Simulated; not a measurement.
# La4Zn10Sn2, r2SCAN: a self-consistent calculation at fixed positions

Program: an electronic-structure code (development build), plane waves with its own PAW datasets. The cell is a crystal's, with a point defect. It was generated, and needn't be a real material.

## Input

Lengths are in Å, energies in eV and positions fractional. Keys for the starting density, mixing and convergence are left out.

```yaml
crystal:
  lattice:
    - [4.496668, -0.01772, 0.01605]
    - [2.28095, -8.362524, -0.020545]
    - [-0.032215, -0.031154, -9.346652]
  atoms:
    - { symbol: La, position: [0.768775, 0.373576, 0.741996] }
    - { symbol: La, position: [0.200732, 0.58694, 0.222323] }
    - { symbol: Zn, position: [0.979871, 0.957677, 0.99241] }
    - { symbol: La, position: [0.012715, 0.987102, 0.483999] }
    - { symbol: Sn, position: [0.433211, 0.104355, 0.749025] }
    - { symbol: Sn, position: [0.544379, 0.875748, 0.242286] }
    - { symbol: Zn, position: [0.219031, 0.638264, 0.893516] }
    - { symbol: Zn, position: [0.7815, 0.382575, 0.392254] }
    - { symbol: Zn, position: [0.839568, 0.341502, 0.089403] }
    - { symbol: Zn, position: [0.157521, 0.651775, 0.604167] }
    - { symbol: Zn, position: [0.311857, 0.31118, 0.995588] }
    - { symbol: Zn, position: [0.653517, 0.712767, 0.48445] }
    - { symbol: Zn, position: [0.657429, 0.669522, 0.050473] }
    - { symbol: Zn, position: [0.345388, 0.335963, 0.503446] }
    - { symbol: La, position: [0.624172, 0.75633, 0.762081] }
    - { symbol: Zn, position: [0.392197, 0.206912, 0.235566] }
kpoints:
  mp_grid: { grid: [4, 2, 2], shift: [0.5, 0.0, 0.0] }
magnetization:
  spin_polarized: false
scf:
  occupations: { method: fermi_dirac }
  lower_state_search: "off"
hamiltonian:
  pseudopotentials: { kind: paw }
  xc: r2scan
basis:
  ecutwfc: 500
```

## Result

- Free energy: -70394.5548 eV per cell, -4399.6597 eV per atom (its zero depends on the PAW datasets)
- Energy extrapolated to zero smearing: -70394.4306 eV per cell
- Valence electrons: 192
- k-points at the start of the run: 8
- Spin: not polarised

Electrons near each atom are the smooth valence density's integral over a sphere (radii in Å: La 1.40, Zn 1.40, Sn 1.40). The spheres may overlap, only waves up to 11 Å⁻¹ are summed, and the values aren't ionic charges.

| Atom | Electrons |
|---|---|
| La 1 | 8.26 |
| La 2 | 8.28 |
| Zn 3 | 10.85 |
| La 4 | 8.18 |
| Sn 5 | 12.38 |
| Sn 6 | 12.44 |
| Zn 7 | 11.47 |
| Zn 8 | 11.28 |
| Zn 9 | 11.33 |
| Zn 10 | 11.49 |
| Zn 11 | 11.43 |
| Zn 12 | 11.52 |
| Zn 13 | 11.55 |
| Zn 14 | 11.32 |
| La 15 | 8.56 |
| Zn 16 | 11.21 |

Long-wave Fourier components of the smooth valence density, as its integral over the cell times exp(-iG·r), in electrons:

| h k l | d, Å | Re | Im |
|---|---|---|---|
| 0 0 1 | 9.346 | 5.43 | -5.28 |
| 0 1 0 | 8.353 | -18.3 | 3.15 |
| 0 1 1 | 6.249 | -6.65 | -0.47 |
| 0 1 -1 | 6.207 | 9.98 | -2.46 |
| 0 0 2 | 4.673 | 14.9 | -5.90 |
| 1 1 0 | 4.351 | -14.6 | 3.05 |
| 1 0 0 | 4.333 | -19.1 | -2.93 |
| 0 2 0 | 4.177 | -28.4 | 5.05 |
| 0 1 2 | 4.090 | -14.2 | 6.77 |
| 0 1 -2 | 4.067 | -16.5 | 1.70 |
| 1 1 -1 | 3.952 | 13.8 | -7.34 |
| 1 0 -1 | 3.944 | -5.06 | -7.33 |
| 1 1 1 | 3.937 | -8.82 | 6.71 |
| 1 0 1 | 3.919 | 15.2 | 2.61 |

This state isn't known to be the ground state.
